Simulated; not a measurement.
# Bi2Cu2O6, a composed functional: a self-consistent calculation at fixed positions

Program: an electronic-structure code (development build), plane waves with its own PAW datasets. The cell is a known structure type with other elements put in, at an estimated volume, with no exact symmetry. It was generated, and needn't be a real material.

## Input

Lengths are in Å, energies in eV and positions fractional. Keys for the starting density, mixing and convergence are left out.

```yaml
crystal:
  lattice:
    - [5.62684521, 0.0, 0.0]
    - [-5.008e-05, 3.32907957, -4.60125165]
    - [-2.81332144, 1.60506722, 4.60125165]
  atoms:
    - { symbol: Bi, position: [0.0863, 0.54186, 0.73753] }
    - { symbol: Bi, position: [0.5868, 0.0422, 0.7379] }
    - { symbol: Cu, position: [0.3075, 0.2047, 0.1768] }
    - { symbol: Cu, position: [0.8055, 0.7033, 0.179] }
    - { symbol: O, position: [0.016, 0.408, 0.206] }
    - { symbol: O, position: [0.464, 0.393, 0.041] }
    - { symbol: O, position: [0.529, 0.903, 0.064] }
    - { symbol: O, position: [0.633, 0.4, 0.663] }
    - { symbol: O, position: [0.984, 0.888, 0.652] }
    - { symbol: O, position: [0.116, 0.885, 0.204] }
kpoints:
  mp_grid: { grid: [4, 4, 5], shift: [0.5, 0.5, 0.0] }
magnetization:
  spin_polarized: false
scf:
  occupations: { method: fermi_dirac }
  lower_state_search: "off"
hamiltonian:
  pseudopotentials: { kind: paw }
  xc: { exchange: { rpw86: 0.77, slater: 0.23 }, correlation: pbe }
basis:
  ecutwfc: 420
```

## Result

- Free energy: -41380.4821 eV per cell, -4138.0482 eV per atom (its zero depends on the PAW datasets)
- Energy extrapolated to zero smearing: -41380.3724 eV per cell
- Valence electrons: 104
- k-points at the start of the run: 40
- Spin: not polarised

Electrons near each atom are the smooth valence density's integral over a sphere (radii in Å: Bi 1.40, Cu 1.40, O 0.95). The spheres may overlap, only waves up to 11 Å⁻¹ are summed, and the values aren't ionic charges.

| Atom | Electrons |
|---|---|
| Bi 1 | 12.65 |
| Bi 2 | 12.62 |
| Cu 3 | 18.67 |
| Cu 4 | 19.01 |
| O 5 | 5.57 |
| O 6 | 5.59 |
| O 7 | 5.57 |
| O 8 | 5.58 |
| O 9 | 5.59 |
| O 10 | 5.57 |

Long-wave Fourier components of the smooth valence density, as its integral over the cell times exp(-iG·r), in electrons:

| h k l | d, Å | Re | Im |
|---|---|---|---|
| 0 1 0 | 4.659 | -0.65 | 0.59 |
| 1 0 0 | 4.601 | 0.39 | 0.26 |
| 1 0 -1 | 4.601 | -1.11 | 0.15 |
| 0 1 -1 | 4.601 | -1.02 | -0.38 |
| 0 0 1 | 3.998 | 19.3 | -13.4 |
| 1 -1 0 | 3.997 | 8.83 | -22.0 |
| 1 1 -1 | 3.997 | -1.89 | -23.1 |
| 1 1 0 | 2.840 | -31.8 | 14.3 |
| 1 -1 -1 | 2.840 | 23.3 | 24.6 |
| 0 2 -1 | 2.839 | -6.55 | -33.2 |
| 1 -1 1 | 2.813 | -5.47 | -31.4 |
| 1 1 -2 | 2.813 | 19.0 | -26.9 |
| 2 0 -1 | 2.813 | -30.5 | -12.2 |
| 0 1 1 | 2.425 | 0.45 | -0.86 |

This state isn't known to be the ground state.
